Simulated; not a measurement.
# AsHgCa2, r2SCAN: a self-consistent calculation at fixed positions

Program: an electronic-structure code (development build), plane waves with its own PAW datasets. The cell is a known structure type with other elements put in, at an estimated volume. It was generated, and needn't be a real material.

## Input

Lengths are in Å, energies in eV and positions fractional. Keys for the starting density, mixing and convergence are left out.

```yaml
crystal:
  lattice:
    - [2.109355, 3.653506, 0.0]
    - [-2.109355, 3.653506, 0.0]
    - [-2.109355, 1.217832, 7.128726]
  atoms:
    - { symbol: As, position: [0.5, 0.0, 0.5] }
    - { symbol: Hg, position: [0.0, 0.0, 0.0] }
    - { symbol: Ca, position: [0.2313, 0.5374, 0.6939] }
    - { symbol: Ca, position: [0.7687, 0.4626, 0.3061] }
kpoints:
  mp_grid: { grid: [5, 5, 3], shift: [0.0, 0.0, 0.0] }
magnetization:
  spin_polarized: false
scf:
  occupations: { method: fermi_dirac }
  lower_state_search: "off"
hamiltonian:
  pseudopotentials: { kind: paw }
  xc: r2scan
basis:
  ecutwfc: 500
```

## Result

- Free energy: -22339.3438 eV per cell, -5584.8359 eV per atom (its zero depends on the PAW datasets)
- Energy extrapolated to zero smearing: -22339.3195 eV per cell
- Valence electrons: 55
- k-points at the start of the run: 24
- Spin: not polarised

Electrons near each atom are the smooth valence density's integral over a sphere (radii in Å: As 1.40, Hg 1.40, Ca 1.40). The spheres may overlap, only waves up to 11 Å⁻¹ are summed, and the values aren't ionic charges.

| Atom | Electrons |
|---|---|
| As 1 | 14.35 |
| Hg 2 | 18.59 |
| Ca 3 | 8.50 |
| Ca 4 | 8.50 |

Long-wave Fourier components of the smooth valence density, as its integral over the cell times exp(-iG·r), in electrons:

| h k l | d, Å | Re | Im |
|---|---|---|---|
| 0 0 1 | 7.129 | -1.77 | 0.00 |
| 0 1 1 | 3.601 | 4.32 | 0.00 |
| 1 0 0 | 3.601 | 4.32 | 0.00 |
| 1 1 0 | 3.601 | 4.32 | 0.00 |
| 0 0 2 | 3.564 | 16.0 | 0.00 |
| 1 0 -1 | 3.457 | 12.9 | 0.00 |
| 1 1 1 | 3.457 | 12.9 | 0.00 |
| 0 1 0 | 3.457 | 12.9 | 0.00 |
| 0 1 2 | 3.017 | 32.7 | 0.00 |
| 1 1 -1 | 3.017 | 32.7 | 0.00 |
| 1 0 1 | 3.017 | 32.7 | 0.00 |
| 1 0 -2 | 2.778 | 7.99 | 0.00 |
| 1 1 2 | 2.778 | 7.99 | 0.00 |
| 0 1 -1 | 2.778 | 7.99 | 0.00 |

This state isn't known to be the ground state.
